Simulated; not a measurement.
# CeIn3, r2SCAN: a self-consistent calculation at fixed positions

Program: an electronic-structure code (development build), plane waves with its own PAW datasets. The cell is strained, with displaced atoms. It was generated, and needn't be a real material.

## Input

Lengths are in Å, energies in eV and positions fractional. Keys for the starting density, mixing and convergence are left out.

```yaml
crystal:
  lattice:
    - [4.763121, -7.5e-05, -4.9e-05]
    - [-7.5e-05, 4.763265, -0.000145]
    - [-4.9e-05, -0.000145, 4.763367]
  atoms:
    - { symbol: Ce, position: [0.983082, 0.90269, 0.0089] }
    - { symbol: In, position: [0.983072, 0.498929, 0.53133] }
    - { symbol: In, position: [0.521782, 0.972018, 0.435902] }
    - { symbol: In, position: [0.515714, 0.444648, 0.918194] }
kpoints:
  mp_grid: { grid: [4, 4, 4], shift: [0.5, 0.5, 0.5] }
magnetization:
  spin_polarized: false
scf:
  occupations: { method: fermi_dirac }
  lower_state_search: standard
hamiltonian:
  pseudopotentials: { kind: paw }
  xc: r2scan
basis:
  ecutwfc: 500
```

## Result

- Free energy: -23426.4156 eV per cell, -5856.6039 eV per atom (its zero depends on the PAW datasets)
- Energy extrapolated to zero smearing: -23426.3136 eV per cell
- Valence electrons: 51
- k-points at the start of the run: 32
- Spin: not polarised

Electrons near each atom are the smooth valence density's integral over a sphere (radii in Å: Ce 1.40, In 1.40). The spheres may overlap, only waves up to 11 Å⁻¹ are summed, and the values aren't ionic charges.

| Atom | Electrons |
|---|---|
| Ce 1 | 9.35 |
| In 2 | 11.52 |
| In 3 | 11.46 |
| In 4 | 11.47 |

Long-wave Fourier components of the smooth valence density, as its integral over the cell times exp(-iG·r), in electrons:

| h k l | d, Å | Re | Im |
|---|---|---|---|
| 0 0 1 | 4.763 | -2.60 | 2.54 |
| 0 1 0 | 4.763 | -3.30 | 2.82 |
| 1 0 0 | 4.763 | -2.25 | 4.34 |
| 0 1 -1 | 3.368 | -3.99 | 8.29 |
| 1 0 -1 | 3.368 | -2.37 | -1.08 |
| 1 -1 0 | 3.368 | -4.04 | -4.46 |
| 1 0 1 | 3.368 | -2.55 | -0.12 |
| 0 1 1 | 3.368 | 0.29 | -9.60 |
| 1 1 0 | 3.368 | -4.56 | 4.36 |
| 1 -1 1 | 2.750 | 24.0 | -1.59 |
| 1 1 -1 | 2.750 | 22.5 | 0.46 |
| 1 -1 -1 | 2.750 | 19.2 | -9.85 |
| 1 1 1 | 2.750 | 21.2 | 9.50 |
| 0 0 2 | 2.382 | 15.3 | 6.86 |

This state isn't known to be the ground state.
